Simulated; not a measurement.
# Sc2Fe2O6, r2SCAN +U: a self-consistent calculation at fixed positions

Program: an electronic-structure code (development build), plane waves with its own PAW datasets. The cell matches entry 4122825 of the Crystallography Open Database, at 0.971 times its volume per atom.

## Input

Lengths are in Å, energies in eV and positions fractional. Keys for the starting density, mixing and convergence are left out.

```yaml
crystal:
  lattice:
    - [2.57257, 4.455821, 0.0]
    - [-2.57257, 4.455821, 0.0]
    - [0.0, -2.970544, 4.59925]
  atoms:
    - { symbol: Sc, position: [0.2105, 0.2105, 0.6315] }
    - { symbol: Sc, position: [0.7105, 0.7105, 0.1315] }
    - { symbol: Fe, position: [0.0, 0.0, 0.0] }
    - { symbol: Fe, position: [0.5, 0.5, 0.5] }
    - { symbol: O, position: [0.1205, 0.3997, 0.3135] }
    - { symbol: O, position: [0.7933, 0.1205, 0.3135] }
    - { symbol: O, position: [0.3997, 0.7933, 0.3135] }
    - { symbol: O, position: [0.2933, 0.8997, 0.8135] }
    - { symbol: O, position: [0.8997, 0.6205, 0.8135] }
    - { symbol: O, position: [0.6205, 0.2933, 0.8135] }
kpoints:
  mp_grid: { grid: [4, 4, 4], shift: [0.0, 0.0, 0.5] }
magnetization:
  spin_polarized: false
scf:
  occupations: { method: fermi_dirac }
  lower_state_search: "off"
hamiltonian:
  pseudopotentials: { kind: paw }
  xc: r2scan
  hubbard: { projectors: atomic, sites: [{ species: Fe, l: d, u_eff: 5.42 }] }
basis:
  ecutwfc: 500
```

## Result

- Free energy: -16664.8041 eV per cell, -1666.4804 eV per atom (its zero depends on the PAW datasets)
- Energy extrapolated to zero smearing: -16664.6551 eV per cell
- Valence electrons: 90
- k-points at the start of the run: 10
- Spin: not polarised

Electrons near each atom are the smooth valence density's integral over a sphere (radii in Å: Sc 1.40, Fe 1.40, O 0.95). The spheres may overlap, only waves up to 11 Å⁻¹ are summed, and the values aren't ionic charges.

| Atom | Electrons |
|---|---|
| Sc 1 | 10.14 |
| Sc 2 | 10.14 |
| Fe 3 | 16.10 |
| Fe 4 | 16.10 |
| O 5 | 5.75 |
| O 6 | 5.75 |
| O 7 | 5.75 |
| O 8 | 5.75 |
| O 9 | 5.75 |
| O 10 | 5.75 |

Eigenvalues of the Hubbard occupation matrices (for one spin):

- Fe 3 3d: 0.31 0.31 0.82 0.98 0.98
- Fe 4 3d: 0.31 0.31 0.82 0.98 0.98

Long-wave Fourier components of the smooth valence density, as its integral over the cell times exp(-iG·r), in electrons:

| h k l | d, Å | Re | Im |
|---|---|---|---|
| 0 1 -1 | 3.743 | 14.3 | 9.97 |
| 1 1 0 | 3.743 | 14.3 | -9.97 |
| 1 0 -1 | 3.743 | 14.3 | 9.97 |
| 1 1 -2 | 2.728 | 24.6 | -9.32 |
| 0 1 1 | 2.728 | 24.6 | 9.32 |
| 1 0 1 | 2.728 | 24.6 | 9.32 |
| 1 2 -1 | 2.573 | 20.0 | 0.00 |
| 2 1 -1 | 2.573 | 20.0 | 0.00 |
| 1 -1 0 | 2.573 | 20.0 | 0.00 |
| 0 0 2 | 2.300 | 3.07 | 5.88 |
| 1 2 0 | 2.245 | 16.1 | -6.81 |
| 1 2 -2 | 2.245 | -16.1 | -6.81 |
| 2 1 -2 | 2.245 | 16.1 | 6.81 |
| 1 -1 1 | 2.245 | 16.1 | -6.81 |

A later search on this cell and these settings reached a state 2.4 meV per atom lower, so the state above isn't the ground state.
